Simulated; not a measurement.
# Ag2Hg2As2S6, PBE: a self-consistent calculation at fixed positions

Program: an electronic-structure code (development build), plane waves with its own PAW datasets. The cell is strained, with displaced atoms. It was generated, and needn't be a real material.

## Input

Lengths are in Å, energies in eV and positions fractional. Keys for the starting density, mixing and convergence are left out.

```yaml
crystal:
  lattice:
    - [-7.756914, 0.140321, 0.001554]
    - [-1.314884, -5.638219, 3.015676]
    - [-1.519685, 5.686816, 3.010687]
  atoms:
    - { symbol: Ag, position: [0.754278, 0.962208, 0.06615] }
    - { symbol: Ag, position: [0.290327, 0.000642, 0.942339] }
    - { symbol: Hg, position: [0.211097, 0.672097, 0.358132] }
    - { symbol: Hg, position: [0.72569, 0.375176, 0.728641] }
    - { symbol: As, position: [0.676822, 0.692771, 0.369873] }
    - { symbol: As, position: [0.266142, 0.359557, 0.660824] }
    - { symbol: S, position: [0.557733, 0.433051, 0.46062] }
    - { symbol: S, position: [0.07743, 0.403747, 0.405088] }
    - { symbol: S, position: [0.067882, 0.146974, 0.763043] }
    - { symbol: S, position: [0.492069, 0.789675, 0.197502] }
    - { symbol: S, position: [0.543152, 0.086397, 0.799945] }
    - { symbol: S, position: [0.035691, 0.785085, 0.059253] }
kpoints:
  mp_grid: { grid: [3, 4, 4], shift: [0.0, 0.5, 0.5] }
magnetization:
  spin_polarized: false
scf:
  occupations: { method: fermi_dirac }
  lower_state_search: "off"
hamiltonian:
  pseudopotentials: { kind: paw }
  xc: pbe
basis:
  ecutwfc: 420
```

## Result

- Free energy: -57931.8106 eV per cell, -4827.6509 eV per atom (its zero depends on the PAW datasets)
- Energy extrapolated to zero smearing: -57931.7990 eV per cell
- Valence electrons: 144
- k-points at the start of the run: 24
- Spin: not polarised

Electrons near each atom are the smooth valence density's integral over a sphere (radii in Å: Ag 1.40, Hg 1.40, As 1.40, S 1.32). The spheres may overlap, only waves up to 11 Å⁻¹ are summed, and the values aren't ionic charges.

| Atom | Electrons |
|---|---|
| Ag 1 | 18.08 |
| Ag 2 | 18.13 |
| Hg 3 | 18.63 |
| Hg 4 | 18.47 |
| As 5 | 13.99 |
| As 6 | 13.72 |
| S 7 | 5.35 |
| S 8 | 5.29 |
| S 9 | 5.21 |
| S 10 | 5.37 |
| S 11 | 5.34 |
| S 12 | 5.29 |

Long-wave Fourier components of the smooth valence density, as the integral over the cell of the density times exp(-iG·r), in electrons:

| h k l | d, Å | Re | Im |
|---|---|---|---|
| 1 0 0 | 7.016 | -10.2 | -3.24 |
| 0 1 -1 | 5.660 | 1.94 | 3.01 |
| 1 0 1 | 5.367 | 2.85 | 3.63 |
| 0 1 0 | 5.321 | 0.78 | 7.27 |
| 0 0 1 | 5.317 | 1.33 | 3.56 |
| 1 1 0 | 5.246 | -0.33 | -0.54 |
| 1 -1 1 | 4.478 | 19.8 | -7.72 |
| 1 1 -1 | 4.335 | -19.2 | -3.00 |
| 2 0 1 | 3.659 | -13.0 | 11.7 |
| 1 -1 0 | 3.653 | -2.31 | 0.14 |
| 1 0 -1 | 3.612 | -0.91 | 8.16 |
| 2 1 0 | 3.581 | 8.31 | 14.6 |
| 2 0 0 | 3.508 | -53.5 | -19.8 |
| 1 1 1 | 3.330 | 7.12 | 0.32 |

This state isn't known to be the ground state.
